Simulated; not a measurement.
# Li4Al2Cl8, a composed functional: a self-consistent calculation at fixed positions

Program: an electronic-structure code (development build), plane waves with its own PAW datasets. The cell is a known structure type with other elements put in, at an estimated volume. It was generated, and needn't be a real material.

## Input

Lengths are in Å, energies in eV and positions fractional. Keys for the starting density, mixing and convergence are left out.

```yaml
crystal:
  lattice:
    - [-7.54323, 0.0, 0.0]
    - [3.45159, -3.818601, 5.152413]
    - [-3.45159, 3.818601, 5.152413]
  atoms:
    - { symbol: Li, position: [0.75, 0.812, 0.812] }
    - { symbol: Li, position: [0.25, 0.188, 0.188] }
    - { symbol: Li, position: [0.0, 0.5, 0.5] }
    - { symbol: Li, position: [0.5, 0.5, 0.5] }
    - { symbol: Al, position: [0.5, 0.0, 0.5] }
    - { symbol: Al, position: [0.0, 0.5, 0.0] }
    - { symbol: Cl, position: [0.9982, 0.2613, 0.7533] }
    - { symbol: Cl, position: [0.5018, 0.7533, 0.2613] }
    - { symbol: Cl, position: [0.0018, 0.7387, 0.2467] }
    - { symbol: Cl, position: [0.4982, 0.2467, 0.7387] }
    - { symbol: Cl, position: [0.0023, 0.266, 0.25] }
    - { symbol: Cl, position: [0.4977, 0.25, 0.266] }
    - { symbol: Cl, position: [0.9977, 0.734, 0.75] }
    - { symbol: Cl, position: [0.5023, 0.75, 0.734] }
kpoints:
  mp_grid: { grid: [3, 3, 3], shift: [0.5, 0.0, 0.0] }
magnetization:
  spin_polarized: false
scf:
  occupations: { method: fermi_dirac, width: 0.1348 }
  lower_state_search: "off"
hamiltonian:
  pseudopotentials: { kind: paw }
  xc: { exchange: rpbe, correlation: lyp }
basis:
  ecutwfc: 420
```

## Result

- Free energy: -10599.5583 eV per cell, -757.1113 eV per atom (its zero depends on the PAW datasets)
- Energy extrapolated to zero smearing: -10599.4163 eV per cell
- Valence electrons: 74
- k-points at the start of the run: 10
- Spin: not polarised

Electrons near each atom are the smooth valence density's integral over a sphere (radii in Å: Li 1.40, Al 1.40, Cl 1.28). The spheres may overlap, only waves up to 11 Å⁻¹ are summed, and the values aren't ionic charges.

| Atom | Electrons |
|---|---|
| Li 1 | 3.27 |
| Li 2 | 3.27 |
| Li 3 | 2.63 |
| Li 4 | 2.63 |
| Al 5 | 1.82 |
| Al 6 | 1.82 |
| Cl 7 | 6.24 |
| Cl 8 | 6.24 |
| Cl 9 | 6.24 |
| Cl 10 | 6.24 |
| Cl 11 | 6.31 |
| Cl 12 | 6.31 |
| Cl 13 | 6.31 |
| Cl 14 | 6.31 |

Long-wave Fourier components of the smooth valence density, as its integral over the cell times exp(-iG·r), in electrons:

| h k l | d, Å | Re | Im |
|---|---|---|---|
| 0 0 1 | 6.136 | -4.82 | 0.00 |
| 0 1 0 | 6.136 | -4.82 | 0.00 |
| 1 0 1 | 6.073 | 1.09 | 0.00 |
| 1 -1 0 | 6.073 | -1.09 | 0.00 |
| 0 1 1 | 5.152 | -1.38 | 0.00 |
| 0 1 -1 | 3.819 | 6.20 | 0.00 |
| 1 1 1 | 3.790 | -2.77 | 0.00 |
| 1 -1 -1 | 3.790 | 2.77 | 0.00 |
| 2 -1 1 | 3.758 | -1.70 | 0.00 |
| 1 0 2 | 3.641 | -3.06 | 0.00 |
| 1 -2 0 | 3.641 | 3.06 | 0.00 |
| 1 0 -1 | 3.336 | 6.81 | 0.00 |
| 1 1 0 | 3.336 | -6.81 | 0.00 |
| 2 0 1 | 3.305 | -6.81 | 0.00 |

This state isn't known to be the ground state.
